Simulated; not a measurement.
# Li2ZrTeC6, r2SCAN: a self-consistent calculation at fixed positions

Program: an electronic-structure code (development build), plane waves with its own PAW datasets. The cell is a known structure type with other elements put in, then strained and with its atoms displaced. It was generated, and needn't be a real material.

## Input

Lengths are in Å, energies in eV and positions fractional. Keys for the starting density, mixing and convergence are left out.

```yaml
crystal:
  lattice:
    - [2.595769, 4.495853, -0.001237]
    - [-2.599981, 4.498285, -0.002759]
    - [-2.597218, 1.498176, 4.635268]
  atoms:
    - { symbol: Li, position: [0.29501, 0.429315, 0.838796] }
    - { symbol: Li, position: [0.723997, 0.504479, 0.290572] }
    - { symbol: Zr, position: [0.962532, 0.002911, 0.993161] }
    - { symbol: Te, position: [0.498373, 0.012881, 0.535308] }
    - { symbol: C, position: [0.14575, 0.126571, 0.262004] }
    - { symbol: C, position: [0.703092, 0.898479, 0.217843] }
    - { symbol: C, position: [0.369263, 0.505855, 0.236424] }
    - { symbol: C, position: [0.220398, 0.176381, 0.696774] }
    - { symbol: C, position: [0.607032, 0.525562, 0.709735] }
    - { symbol: C, position: [0.942409, 0.855834, 0.741558] }
kpoints:
  mp_grid: { grid: [4, 5, 4], shift: [0.5, 0.0, 0.5] }
magnetization:
  spin_polarized: false
scf:
  occupations: { method: methfessel_paxton, width: 0.0511 }
  lower_state_search: "off"
hamiltonian:
  pseudopotentials: { kind: paw }
  xc: r2scan
basis:
  ecutwfc: 500
```

## Result

- Free energy: -13083.8871 eV per cell, -1308.3887 eV per atom (its zero depends on the PAW datasets)
- Energy extrapolated to zero smearing: -13083.8869 eV per cell
- Valence electrons: 58
- k-points at the start of the run: 40
- Spin: not polarised

Electrons near each atom are the smooth valence density's integral over a sphere (radii in Å: Li 1.40, Zr 1.40, Te 1.40, C 1.06). The spheres may overlap, only waves up to 11 Å⁻¹ are summed, and the values aren't ionic charges.

| Atom | Electrons |
|---|---|
| Li 1 | 3.90 |
| Li 2 | 3.76 |
| Zr 3 | 11.29 |
| Te 4 | 15.42 |
| C 5 | 3.53 |
| C 6 | 3.70 |
| C 7 | 3.72 |
| C 8 | 3.91 |
| C 9 | 3.72 |
| C 10 | 3.78 |

Long-wave Fourier components of the smooth valence density, as its integral over the cell times exp(-iG·r), in electrons:

| h k l | d, Å | Re | Im |
|---|---|---|---|
| 0 0 1 | 4.637 | -3.98 | 2.69 |
| 0 1 1 | 4.281 | -2.81 | 3.59 |
| 1 1 0 | 4.280 | -3.93 | 2.44 |
| 1 0 0 | 4.279 | -4.79 | 0.08 |
| 0 1 0 | 3.780 | 15.9 | -1.92 |
| 1 0 -1 | 3.776 | 15.4 | 1.37 |
| 1 1 1 | 3.775 | 15.5 | 2.74 |
| 1 1 -1 | 2.752 | 15.5 | 4.49 |
| 1 0 1 | 2.751 | 15.3 | 0.47 |
| 0 1 2 | 2.751 | 14.6 | -5.97 |
| 1 -1 -1 | 2.598 | 9.35 | 3.70 |
| 1 2 1 | 2.598 | 9.96 | -1.69 |
| 2 1 0 | 2.596 | 12.0 | 2.55 |
| 0 1 -1 | 2.367 | -3.59 | -0.70 |

This state isn't known to be the ground state.
